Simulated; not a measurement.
# Sn2Y2Pt2, r2SCAN: a self-consistent calculation at fixed positions

Program: an electronic-structure code (development build), plane waves with its own PAW datasets. The cell is a known structure type with other elements put in, at an estimated volume. It was generated, and needn't be a real material.

## Input

Lengths are in Å, energies in eV and positions fractional. Keys for the starting density, mixing and convergence are left out.

```yaml
crystal:
  lattice:
    - [2.307039, 3.995908, 0.0]
    - [-2.307039, 3.995908, 0.0]
    - [0.0, 0.0, 7.338529]
  atoms:
    - { symbol: Sn, position: [0.6667, 0.6666, 0.47249] }
    - { symbol: Sn, position: [0.3334, 0.3333, 0.97249] }
    - { symbol: "Y", position: [0.0, 0.0, 0.2498] }
    - { symbol: "Y", position: [0.0, 0.0, 0.7498] }
    - { symbol: Pt, position: [0.6667, 0.6666, 0.07] }
    - { symbol: Pt, position: [0.3334, 0.3333, 0.57] }
kpoints:
  mp_grid: { grid: [5, 5, 3], shift: [0.0, 0.0, 0.0] }
magnetization:
  spin_polarized: false
scf:
  occupations: { method: fermi_dirac }
  lower_state_search: "off"
hamiltonian:
  pseudopotentials: { kind: paw }
  xc: r2scan
basis:
  ecutwfc: 500
```

## Result

- Free energy: -44877.0834 eV per cell, -7479.5139 eV per atom (its zero depends on the PAW datasets)
- Energy extrapolated to zero smearing: -44877.0308 eV per cell
- Valence electrons: 86
- k-points at the start of the run: 24
- Spin: not polarised

Electrons near each atom are the smooth valence density's integral over a sphere (radii in Å: Sn 1.40, Y 1.40, Pt 1.40). The spheres may overlap, only waves up to 11 Å⁻¹ are summed, and the values aren't ionic charges.

| Atom | Electrons |
|---|---|
| Sn 1 | 12.41 |
| Sn 2 | 12.41 |
| Y 3 | 8.84 |
| Y 4 | 8.84 |
| Pt 5 | 17.06 |
| Pt 6 | 17.06 |

Long-wave Fourier components of the smooth valence density, as the integral over the cell of the density times exp(-iG·r), in electrons:

| h k l | d, Å | Re | Im |
|---|---|---|---|
| 0 1 0 | 3.996 | -9.83 | -0.01 |
| 1 0 0 | 3.996 | -9.83 | 0.01 |
| 1 1 0 | 3.996 | -9.82 | 0.00 |
| 0 0 2 | 3.669 | 21.4 | -13.4 |
| 0 1 1 | 3.509 | 11.9 | 3.70 |
| 0 1 -1 | 3.509 | -11.9 | 3.69 |
| 1 0 1 | 3.509 | 11.9 | 3.69 |
| 1 0 -1 | 3.509 | -11.9 | 3.70 |
| 1 1 1 | 3.509 | -11.9 | -3.70 |
| 1 1 -1 | 3.509 | 11.9 | -3.70 |
| 0 1 2 | 2.703 | -22.3 | 4.94 |
| 0 1 -2 | 2.703 | -22.3 | -4.94 |
| 1 0 2 | 2.703 | -22.3 | 4.94 |
| 1 0 -2 | 2.703 | -22.3 | -4.94 |

This state isn't known to be the ground state.
